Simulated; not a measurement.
# Sn2MgK6, PBEsol: a self-consistent calculation at fixed positions

Program: an electronic-structure code (development build), plane waves with its own PAW datasets. The cell is a known structure type with other elements put in, at an estimated volume. It was generated, and needn't be a real material.

## Input

Lengths are in Å, energies in eV and positions fractional. Keys for the starting density, mixing and convergence are left out.

```yaml
crystal:
  lattice:
    - [0.0, 6.270688, 0.0]
    - [5.772543, -3.135344, 0.0]
    - [1.498341, 0.0, -10.567529]
  atoms:
    - { symbol: Sn, position: [0.14474, 0.28948, 0.75097] }
    - { symbol: Sn, position: [0.85526, 0.71052, 0.24903] }
    - { symbol: Mg, position: [0.0, 0.0, 0.0] }
    - { symbol: K, position: [0.4703, 0.9406, 0.7247] }
    - { symbol: K, position: [0.5297, 0.0594, 0.2753] }
    - { symbol: K, position: [0.2926, 0.5852, 0.0705] }
    - { symbol: K, position: [0.7074, 0.4148, 0.9295] }
    - { symbol: K, position: [0.1736, 0.3472, 0.4092] }
    - { symbol: K, position: [0.8264, 0.6528, 0.5908] }
kpoints:
  mp_grid: { grid: [4, 3, 2], shift: [0.5, 0.5, 0.5] }
magnetization:
  spin_polarized: false
scf:
  occupations: { method: fermi_dirac }
  lower_state_search: "off"
hamiltonian:
  pseudopotentials: { kind: paw }
  xc: pbesol
basis:
  ecutwfc: 420
```

## Result

- Free energy: -22908.8229 eV per cell, -2545.4248 eV per atom (its zero depends on the PAW datasets)
- Energy extrapolated to zero smearing: -22908.8037 eV per cell
- Valence electrons: 92
- k-points at the start of the run: 12
- Spin: not polarised

Electrons near each atom are the smooth valence density's integral over a sphere (radii in Å: Sn 1.40, Mg 1.40, K 1.40). The spheres may overlap, only waves up to 11 Å⁻¹ are summed, and the values aren't ionic charges.

| Atom | Electrons |
|---|---|
| Sn 1 | 12.17 |
| Sn 2 | 12.17 |
| Mg 3 | 8.80 |
| K 4 | 7.83 |
| K 5 | 7.83 |
| K 6 | 7.83 |
| K 7 | 7.83 |
| K 8 | 7.81 |
| K 9 | 7.81 |

Long-wave Fourier components of the smooth valence density, as its integral over the cell times exp(-iG·r), in electrons:

| h k l | d, Å | Re | Im |
|---|---|---|---|
| 0 0 1 | 10.568 | 8.19 | 0.00 |
| 0 1 0 | 5.715 | -4.48 | 0.00 |
| 1 0 0 | 5.498 | 12.0 | 0.00 |
| 1 -1 0 | 5.498 | 12.0 | 0.00 |
| 0 1 1 | 5.351 | 16.8 | 0.00 |
| 0 0 2 | 5.284 | -13.5 | 0.00 |
| 1 0 1 | 5.018 | 10.2 | 0.00 |
| 1 -1 -1 | 5.018 | 10.2 | 0.00 |
| 0 1 -1 | 4.756 | -11.5 | 0.00 |
| 1 0 -1 | 4.748 | -5.95 | 0.00 |
| 1 -1 1 | 4.748 | -5.95 | 0.00 |
| 0 1 2 | 4.184 | 8.02 | 0.00 |
| 1 0 2 | 3.945 | 7.67 | 0.00 |
| 1 -1 -2 | 3.945 | 7.67 | 0.00 |

This state isn't known to be the ground state.
